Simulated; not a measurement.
# P4Sr4Ag4Zn4Ca2Sb4, LDA: a self-consistent calculation at fixed positions

Program: an electronic-structure code (development build), plane waves with its own PAW datasets. The cell is a stack of two films. It was generated, and needn't be a real material.

## Input

Lengths are in Å, energies in eV and positions fractional. Keys for the starting density, mixing and convergence are left out.

```yaml
crystal:
  lattice:
    - [4.307207, -0.040317, -0.178238]
    - [-0.071495, 7.933736, -0.017821]
    - [-0.638171, -0.035981, 15.597281]
  atoms:
    - { symbol: P, position: [0.910131, 0.603731, 0.044837] }
    - { symbol: P, position: [0.430908, 0.599832, 0.287634] }
    - { symbol: P, position: [0.429788, 0.096342, 0.128632] }
    - { symbol: P, position: [0.922927, 0.092552, 0.37674] }
    - { symbol: Sr, position: [0.908659, 0.368538, 0.209399] }
    - { symbol: Sr, position: [0.418497, 0.362041, 0.4656] }
    - { symbol: Sr, position: [0.889055, 0.851402, 0.203621] }
    - { symbol: Sr, position: [0.411521, 0.850212, 0.470264] }
    - { symbol: Ag, position: [0.940284, 0.101317, 0.038188] }
    - { symbol: Ag, position: [0.421304, 0.082693, 0.300411] }
    - { symbol: Ag, position: [0.421679, 0.603512, 0.130409] }
    - { symbol: Ag, position: [0.93855, 0.605853, 0.386705] }
    - { symbol: Zn, position: [0.766107, 0.222009, 0.729893] }
    - { symbol: Zn, position: [0.321974, 0.224874, 0.961295] }
    - { symbol: Zn, position: [0.261618, 0.974377, 0.62708] }
    - { symbol: Zn, position: [0.769854, 0.954555, 0.873405] }
    - { symbol: Ca, position: [0.771229, 0.601169, 0.569772] }
    - { symbol: Ca, position: [0.279068, 0.605087, 0.798122] }
    - { symbol: Sb, position: [0.75063, 0.856997, 0.721831] }
    - { symbol: Sb, position: [0.255831, 0.867544, 0.956433] }
    - { symbol: Sb, position: [0.233052, 0.333605, 0.639144] }
    - { symbol: Sb, position: [0.775355, 0.329059, 0.868365] }
kpoints:
  mp_grid: { grid: [4, 3, 2], shift: [0.0, 0.5, 0.0] }
magnetization:
  spin_polarized: false
scf:
  occupations: { method: gaussian, width: 0.023 }
  lower_state_search: "off"
hamiltonian:
  pseudopotentials: { kind: paw }
  xc: lda
basis:
  ecutwfc: 420
```

## Result

- Free energy: -88391.3933 eV per cell, -4017.7906 eV per atom (its zero depends on the PAW datasets)
- Energy extrapolated to zero smearing: -88391.3929 eV per cell
- Valence electrons: 264
- k-points at the start of the run: 14
- Spin: not polarised

Electrons near each atom are the smooth valence density's integral over a sphere (radii in Å: P 1.39, Sr 1.40, Ag 1.40, Zn 1.40, Ca 1.40, Sb 1.40). The spheres may overlap, only waves up to 11 Å⁻¹ are summed, and the values aren't ionic charges.

| Atom | Electrons |
|---|---|
| P 1 | 4.25 |
| P 2 | 4.48 |
| P 3 | 4.43 |
| P 4 | 4.45 |
| Sr 5 | 8.08 |
| Sr 6 | 8.15 |
| Sr 7 | 8.11 |
| Sr 8 | 8.13 |
| Ag 9 | 18.27 |
| Ag 10 | 18.21 |
| Ag 11 | 18.25 |
| Ag 12 | 18.16 |
| Zn 13 | 11.41 |
| Zn 14 | 11.32 |
| Zn 15 | 11.19 |
| Zn 16 | 11.42 |
| Ca 17 | 8.59 |
| Ca 18 | 8.42 |
| Sb 19 | 13.28 |
| Sb 20 | 13.16 |
| Sb 21 | 13.29 |
| Sb 22 | 13.29 |

Long-wave Fourier components of the smooth valence density, as its integral over the cell times exp(-iG·r), in electrons:

| h k l | d, Å | Re | Im |
|---|---|---|---|
| 0 0 1 | 15.557 | 16.8 | 1.83 |
| 0 1 0 | 7.933 | 16.4 | -5.88 |
| 0 0 2 | 7.779 | -4.19 | 2.89 |
| 0 1 -1 | 7.083 | 8.95 | -21.5 |
| 0 1 1 | 7.051 | 32.0 | 0.01 |
| 0 1 -2 | 5.570 | -0.52 | -5.55 |
| 0 1 2 | 5.538 | 3.33 | 6.06 |
| 0 0 3 | 5.186 | 22.7 | -2.53 |
| 0 1 -3 | 4.352 | 20.6 | -38.1 |
| 0 1 3 | 4.329 | 51.5 | -3.02 |
| 1 0 0 | 4.296 | 0.19 | -0.70 |
| 1 0 -1 | 4.231 | 19.8 | -1.72 |
| 1 0 1 | 4.056 | -6.79 | 10.2 |
| 0 2 0 | 3.966 | 6.04 | -13.9 |

This state isn't known to be the ground state.
